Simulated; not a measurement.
# PdF6Zn, BLYP: a self-consistent calculation at fixed positions

Program: an electronic-structure code (development build), plane waves with its own PAW datasets. The cell is a known structure type with other elements put in, at an estimated volume. It was generated, and needn't be a real material.

## Input

Lengths are in Å, energies in eV and positions fractional. Keys for the starting density, mixing and convergence are left out.

```yaml
crystal:
  lattice:
    - [2.469969, 4.278105, 0.0]
    - [-2.469969, 4.278105, 0.0]
    - [0.0, -2.85207, 4.569611]
  atoms:
    - { symbol: Pd, position: [0.0, 0.0, 0.0] }
    - { symbol: F, position: [0.234, 0.644, 0.745] }
    - { symbol: F, position: [0.867, 0.234, 0.745] }
    - { symbol: F, position: [0.644, 0.867, 0.745] }
    - { symbol: F, position: [0.766, 0.356, 0.255] }
    - { symbol: F, position: [0.133, 0.766, 0.255] }
    - { symbol: F, position: [0.356, 0.133, 0.255] }
    - { symbol: Zn, position: [0.5, 0.5, 0.5] }
kpoints:
  mp_grid: { grid: [5, 5, 4], shift: [0.5, 0.5, 0.0] }
magnetization:
  spin_polarized: false
scf:
  occupations: { method: fermi_dirac }
  lower_state_search: "off"
hamiltonian:
  pseudopotentials: { kind: paw }
  xc: blyp
basis:
  ecutwfc: 420
```

## Result

- Free energy: -15177.1972 eV per cell, -1897.1496 eV per atom (its zero depends on the PAW datasets)
- Energy extrapolated to zero smearing: -15177.1971 eV per cell
- Valence electrons: 72
- k-points at the start of the run: 51
- Spin: not polarised

Electrons near each atom are the smooth valence density's integral over a sphere (radii in Å: Pd 1.40, F 0.96, Zn 1.40). The spheres may overlap, only waves up to 11 Å⁻¹ are summed, and the values aren't ionic charges.

| Atom | Electrons |
|---|---|
| Pd 1 | 18.46 |
| F 2 | 6.75 |
| F 3 | 6.75 |
| F 4 | 6.75 |
| F 5 | 6.75 |
| F 6 | 6.75 |
| F 7 | 6.75 |
| Zn 8 | 12.09 |

Long-wave Fourier components of the smooth valence density, as its integral over the cell times exp(-iG·r), in electrons:

| h k l | d, Å | Re | Im |
|---|---|---|---|
| 0 0 1 | 4.570 | 3.24 | 0.00 |
| 1 1 -1 | 4.084 | 5.98 | 0.00 |
| 0 1 0 | 4.084 | 5.98 | 0.00 |
| 1 0 0 | 4.084 | 5.98 | 0.00 |
| 1 1 0 | 3.629 | 28.0 | 0.00 |
| 0 1 -1 | 3.629 | 28.0 | 0.00 |
| 1 0 -1 | 3.629 | 28.0 | 0.00 |
| 0 1 1 | 2.675 | 12.6 | 0.00 |
| 1 0 1 | 2.675 | 12.6 | 0.00 |
| 1 1 -2 | 2.675 | 12.6 | 0.00 |
| 1 2 -1 | 2.470 | 4.08 | 0.00 |
| 1 -1 0 | 2.470 | 4.08 | 0.00 |
| 2 1 -1 | 2.470 | 4.08 | 0.00 |
| 0 0 2 | 2.285 | -11.2 | 0.00 |

This state isn't known to be the ground state.
